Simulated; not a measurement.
# Ge2Mn2Ca, a composed functional: a self-consistent calculation at fixed positions

Program: an electronic-structure code (development build), plane waves with its own PAW datasets. The cell is strained, with displaced atoms. It was generated, and needn't be a real material.

## Input

Lengths are in Å, energies in eV and positions fractional. Keys for the starting density, mixing and convergence are left out.

```yaml
crystal:
  lattice:
    - [-0.018763, 4.195358, 0.009426]
    - [4.239035, -0.018763, 0.005865]
    - [2.102485, 2.076, -5.507809]
  atoms:
    - { symbol: Ge, position: [0.398894, 0.404155, 0.193358] }
    - { symbol: Ge, position: [0.571248, 0.540285, 0.791448] }
    - { symbol: Mn, position: [0.756867, 0.262779, 0.493947] }
    - { symbol: Mn, position: [0.188703, 0.629205, 0.5082] }
    - { symbol: Ca, position: [0.033385, 0.070496, 0.941415] }
kpoints:
  mp_grid: { grid: [3, 3, 2], shift: [0, 0, 0] }
magnetization:
  spin_polarized: false
scf:
  occupations: { method: fermi_dirac }
hamiltonian:
  pseudopotentials: { kind: paw }
  xc: { exchange: pbesol, correlation: pbesol, exx: { coeff: 0.125 } }
basis:
  ecutwfc: 420
```

## Result

The hybrid ran on the mesh above. Its free energy and density were then corrected to a 5×5×3 mesh, by adding the change that a PBEsol run showed between the two meshes.

- Free energy: -18058.7143 eV per cell, -3611.7429 eV per atom (its zero depends on the PAW datasets)
- Valence electrons: 68
- k-points at the start of the run: 10
- Spin: not polarised

Electrons near each atom are the smooth valence density's integral over a sphere (radii in Å: Ge 1.40, Mn 1.40, Ca 1.40). The spheres may overlap, only waves up to 11 Å⁻¹ are summed, and the values aren't ionic charges.

| Atom | Electrons |
|---|---|
| Ge 1 | 13.14 |
| Ge 2 | 13.26 |
| Mn 3 | 14.33 |
| Mn 4 | 14.42 |
| Ca 5 | 8.51 |

Long-wave Fourier components of the smooth valence density, as its integral over the cell times exp(-iG·r), in electrons:

| h k l | d, Å | Re | Im |
|---|---|---|---|
| 0 0 1 | 5.515 | -11.6 | 3.47 |
| 0 1 0 | 3.961 | -23.0 | -9.75 |
| 0 1 1 | 3.953 | 0.69 | -0.96 |
| 1 0 0 | 3.927 | -7.13 | -2.34 |
| 1 0 1 | 3.915 | -13.7 | -1.93 |
| 1 -1 0 | 2.995 | 4.56 | 3.17 |
| 1 1 1 | 2.969 | 7.85 | -4.12 |
| 0 1 -1 | 2.781 | 14.1 | -0.45 |
| 0 1 2 | 2.774 | 7.79 | 1.90 |
| 1 0 -1 | 2.771 | 3.55 | -3.54 |
| 1 0 2 | 2.759 | 14.2 | 4.36 |
| 0 0 2 | 2.758 | 8.22 | 1.78 |
| 1 -1 -1 | 2.633 | 26.8 | -4.13 |
| 1 -1 1 | 2.631 | 29.4 | -0.65 |

This state isn't known to be the ground state.
